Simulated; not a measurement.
# S2SbCo2, PBEsol: a self-consistent calculation at fixed positions

Program: an electronic-structure code (development build), plane waves with its own PAW datasets. The cell is a known structure type with other elements put in, then strained and with its atoms displaced. It was generated, and needn't be a real material.

## Input

Lengths are in Å, energies in eV and positions fractional. Keys for the starting density, mixing and convergence are left out.

```yaml
crystal:
  lattice:
    - [0.026567, 3.670924, 0.031301]
    - [3.748021, 0.026567, 0.000459]
    - [1.886498, 1.794543, -6.403248]
  atoms:
    - { symbol: S, position: [0.368322, 0.327411, 0.277625] }
    - { symbol: S, position: [0.6864, 0.608401, 0.698807] }
    - { symbol: Sb, position: [0.976435, 0.998496, 0.048309] }
    - { symbol: Co, position: [0.749784, 0.273573, 0.472953], spin: 3, spin_axis: [0.22552, 0.61944, -0.75196] }
    - { symbol: Co, position: [0.275994, 0.803436, 0.497417], spin: 3, spin_axis: [-0.26979, 0.2408, 0.93232] }
kpoints:
  mp_grid: { grid: [5, 5, 3], shift: [0.0, 0.5, 0.5] }
magnetization:
  noncollinear: true
  spin_orbit: false
scf:
  occupations: { method: fermi_dirac, width: 0.0152 }
hamiltonian:
  pseudopotentials: { kind: paw }
  xc: pbesol
basis:
  ecutwfc: 420
```

## Result

- Free energy: -18363.7257 eV per cell, -3672.7451 eV per atom (its zero depends on the PAW datasets)
- Energy extrapolated to zero smearing: -18363.7240 eV per cell
- Valence electrons: 61
- k-points at the start of the run: 38
- Spin: spinor wavefunctions
- Total spin moment of the cell: about (0.0, 1.3, 0.0) μB

Electrons near each atom are the smooth valence density's integral over a sphere (radii in Å: S 1.32, Sb 1.40, Co 1.39). The spheres may overlap, only waves up to 11 Å⁻¹ are summed, and the values aren't ionic charges. The spin moments are the program's own, under a smooth weight round each atom that overlaps its neighbours', so an atom can show some of a neighbour's spin and they needn't add up to the total.

| Atom | Electrons | Spin moment (x, y, z), μB |
|---|---|---|
| S 1 | 5.62 | 0.00, 0.03, 0.00 |
| S 2 | 5.38 | 0.00, 0.05, 0.00 |
| Sb 3 | 12.78 | 0.00, 0.00, 0.00 |
| Co 4 | 17.06 | 0.01, 0.65, 0.01 |
| Co 5 | 17.08 | 0.00, 0.56, 0.00 |

Long-wave Fourier components of the smooth valence density, as its integral over the cell times exp(-iG·r), in electrons:

| h k l | d, Å | Re | Im |
|---|---|---|---|
| 0 0 1 | 6.418 | -21.3 | -6.95 |
| 0 1 0 | 3.598 | 8.38 | -1.34 |
| 0 1 1 | 3.598 | 1.18 | -3.28 |
| 1 0 0 | 3.545 | 4.07 | 2.26 |
| 1 0 1 | 3.513 | 9.65 | -1.05 |
| 0 0 2 | 3.209 | 27.9 | -1.28 |
| 0 1 -1 | 2.819 | 11.6 | 3.25 |
| 0 1 2 | 2.819 | 16.8 | -3.60 |
| 1 0 -1 | 2.809 | 11.8 | 2.57 |
| 1 0 2 | 2.763 | 5.52 | -4.34 |
| 1 1 1 | 2.641 | -10.4 | 4.48 |
| 1 -1 0 | 2.604 | -11.7 | -4.12 |
| 1 1 0 | 2.453 | 27.1 | -5.90 |
| 1 1 2 | 2.432 | 26.8 | -6.15 |

This state isn't known to be the ground state.
